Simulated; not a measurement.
# MnBr2Sn2Ni2Cu4, LDA +U: a self-consistent calculation at fixed positions

Program: an electronic-structure code (development build), plane waves with its own PAW datasets. The cell is a stack of two films. It was generated, and needn't be a real material.

## Input

Lengths are in Å, energies in eV and positions fractional. Keys for the starting density, mixing and convergence are left out.

```yaml
crystal:
  lattice:
    - [4.030602, -0.007044, -0.042711]
    - [-2.009199, -3.506706, 0.03167]
    - [-0.146561, -0.040867, 13.920576]
  atoms:
    - { symbol: Mn, position: [0.483324, 0.855936, 0.217847], spin: 4.5 }
    - { symbol: Br, position: [0.109968, 0.1088, 0.298169] }
    - { symbol: Br, position: [0.748684, 0.484499, 0.107461] }
    - { symbol: Sn, position: [0.251314, 0.797732, 0.525249] }
    - { symbol: Sn, position: [0.911926, 0.014936, 0.785168] }
    - { symbol: Ni, position: [0.49694, 0.343462, 0.648882], spin: 2.0 }
    - { symbol: Ni, position: [0.181256, 0.674341, 0.927896], spin: 2.0 }
    - { symbol: Cu, position: [0.89937, 0.065164, 0.568863], spin: 1.0 }
    - { symbol: Cu, position: [0.604551, 0.336405, 0.832164], spin: 1.0 }
    - { symbol: Cu, position: [0.591966, 0.415639, 0.453438], spin: 1.0 }
    - { symbol: Cu, position: [0.218418, 0.679763, 0.722622], spin: 1.0 }
kpoints:
  mp_grid: { grid: [5, 5, 2], shift: [0.5, 0.0, 0.5] }
magnetization:
  spin_polarized: true
scf:
  occupations: { method: fermi_dirac }
hamiltonian:
  pseudopotentials: { kind: paw }
  xc: lda
  hubbard:
    projectors: all-electron-ortho-atomic
    sites:
      - { species: Cu, l: d, u_eff: 5.78 }
      - { species: Mn, l: d, u_eff: 6.45 }
      - { species: Ni, l: d, u_eff: 1.68 }
basis:
  ecutwfc: 420
```

## Result

- Free energy: -58749.1431 eV per cell, -5340.8312 eV per atom (its zero depends on the PAW datasets)
- Energy extrapolated to zero smearing: -58749.0871 eV per cell
- Valence electrons: 169
- k-points at the start of the run: 25
- Spin: collinear
- Total spin moment of the cell: about 4.9 μB

Electrons near each atom are the smooth valence density's integral over a sphere (radii in Å: Mn 1.40, Br 1.40, Sn 1.40, Ni 1.38, Cu 1.40). The spheres may overlap, only waves up to 11 Å⁻¹ are summed, and the values aren't ionic charges. The spin moments are the program's own, from other spheres that don't overlap.

| Atom | Electrons | Spin moment, μB |
|---|---|---|
| Mn 1 | 13.88 | 4.42 |
| Br 2 | 6.20 | 0.03 |
| Br 3 | 6.07 | 0.03 |
| Sn 4 | 12.74 | 0.00 |
| Sn 5 | 12.64 | 0.00 |
| Ni 6 | 17.76 | 0.00 |
| Ni 7 | 17.19 | -0.01 |
| Cu 8 | 19.05 | 0.00 |
| Cu 9 | 18.98 | 0.00 |
| Cu 10 | 18.60 | 0.00 |
| Cu 11 | 18.96 | 0.00 |

Long-wave Fourier components of the smooth valence density, as its integral over the cell times exp(-iG·r), in electrons:

| h k l | d, Å | Re | Im |
|---|---|---|---|
| 0 0 1 | 13.918 | -27.7 | 49.7 |
| 0 0 2 | 6.959 | -9.51 | -3.61 |
| 0 0 3 | 4.639 | -27.3 | 14.3 |
| 0 1 0 | 3.510 | -10.6 | 1.47 |
| 1 0 0 | 3.500 | -18.7 | -5.77 |
| 1 -1 0 | 3.490 | -14.2 | -16.4 |
| 0 0 4 | 3.479 | 11.5 | 8.28 |
| 0 1 1 | 3.408 | 0.78 | 5.29 |
| 1 0 -1 | 3.407 | 0.21 | -15.4 |
| 1 -1 -1 | 3.402 | -32.4 | 7.81 |
| 0 1 -1 | 3.399 | -14.6 | 27.0 |
| 1 0 1 | 3.382 | 14.3 | 0.27 |
| 1 -1 1 | 3.368 | -12.4 | -1.56 |
| 1 0 -2 | 3.147 | 11.1 | 5.73 |

This state isn't known to be the ground state.
